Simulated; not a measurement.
# Ag4Si4Dy2, PBE: a self-consistent calculation at fixed positions

Program: an electronic-structure code (development build), plane waves with its own PAW datasets. The cell is a known structure type with other elements put in, at an estimated volume. It was generated, and needn't be a real material.

## Input

Lengths are in Å, energies in eV and positions fractional. Keys for the starting density, mixing and convergence are left out.

```yaml
crystal:
  lattice:
    - [2.13329771, 6.39989215, -5.04969158]
    - [4.26659444, 0.0, 0.0]
    - [-2.13329771, 2.13329672, 5.04969158]
  atoms:
    - { symbol: Ag, position: [0.125, 0.25, 0.625] }
    - { symbol: Ag, position: [0.625, 0.25, 0.125] }
    - { symbol: Ag, position: [0.375, 0.75, 0.875] }
    - { symbol: Ag, position: [0.875, 0.75, 0.375] }
    - { symbol: Si, position: [0.305, 0.39, 0.085] }
    - { symbol: Si, position: [0.805, 0.39, 0.585] }
    - { symbol: Si, position: [0.195, 0.61, 0.415] }
    - { symbol: Si, position: [0.695, 0.61, 0.915] }
    - { symbol: Dy, position: [0.0, 0.0, 0.0], spin: 5.0 }
    - { symbol: Dy, position: [0.5, 0.0, 0.5], spin: 5.0 }
kpoints:
  mp_grid: { grid: [3, 5, 4], shift: [0.5, 0.0, 0.5] }
magnetization:
  spin_polarized: true
scf:
  occupations: { method: methfessel_paxton, width: 0.0486 }
hamiltonian:
  pseudopotentials: { kind: paw }
  xc: pbe
basis:
  ecutwfc: 420
```

## Result

- Free energy: -54119.7934 eV per cell, -5411.9793 eV per atom (its zero depends on the PAW datasets)
- Energy extrapolated to zero smearing: -54119.7939 eV per cell
- Valence electrons: 132
- k-points at the start of the run: 30 (the crystal's symmetry wasn't imposed)
- Spin: collinear
- Total spin moment of the cell: about 9.3 μB

Electrons near each atom are the smooth valence density's integral over a sphere (radii in Å: Ag 1.40, Si 1.40, Dy 1.40). The spheres may overlap, only waves up to 11 Å⁻¹ are summed, and the values aren't ionic charges. The spin moments are the program's own, from other spheres that don't overlap.

| Atom | Electrons | Spin moment, μB |
|---|---|---|
| Ag 1 | 18.30 | 0.00 |
| Ag 2 | 18.30 | 0.00 |
| Ag 3 | 18.30 | 0.00 |
| Ag 4 | 18.30 | 0.00 |
| Si 5 | 3.60 | 0.00 |
| Si 6 | 3.60 | 0.00 |
| Si 7 | 3.60 | 0.00 |
| Si 8 | 3.60 | 0.00 |
| Dy 9 | 17.77 | 4.61 |
| Dy 10 | 17.77 | 4.61 |

Long-wave Fourier components of the smooth valence density, as its integral over the cell times exp(-iG·r), in electrons:

| h k l | d, Å | Re | Im |
|---|---|---|---|
| 1 0 -1 | 5.050 | -30.0 | 0.00 |
| 1 1 -1 | 3.930 | 23.6 | 0.00 |
| 2 0 0 | 3.930 | 23.6 | 0.00 |
| 0 1 0 | 3.930 | 23.6 | 0.00 |
| 1 0 1 | 3.930 | 23.6 | 0.00 |
| 1 -1 1 | 3.017 | -21.0 | 0.00 |
| 2 1 0 | 3.017 | -21.1 | 0.00 |
| 3 0 -1 | 2.643 | 24.1 | 0.00 |
| 2 1 -2 | 2.643 | 24.0 | 0.00 |
| 1 -1 -1 | 2.643 | 24.0 | 0.00 |
| 0 0 2 | 2.643 | 24.1 | 0.00 |
| 3 1 -1 | 2.590 | 67.6 | 0.00 |
| 2 -1 0 | 2.590 | 67.6 | 0.00 |
| 0 1 -2 | 2.590 | 67.6 | 0.00 |

This state isn't known to be the ground state. An open f shell has many self-consistent states, and a run often ends in a higher one.
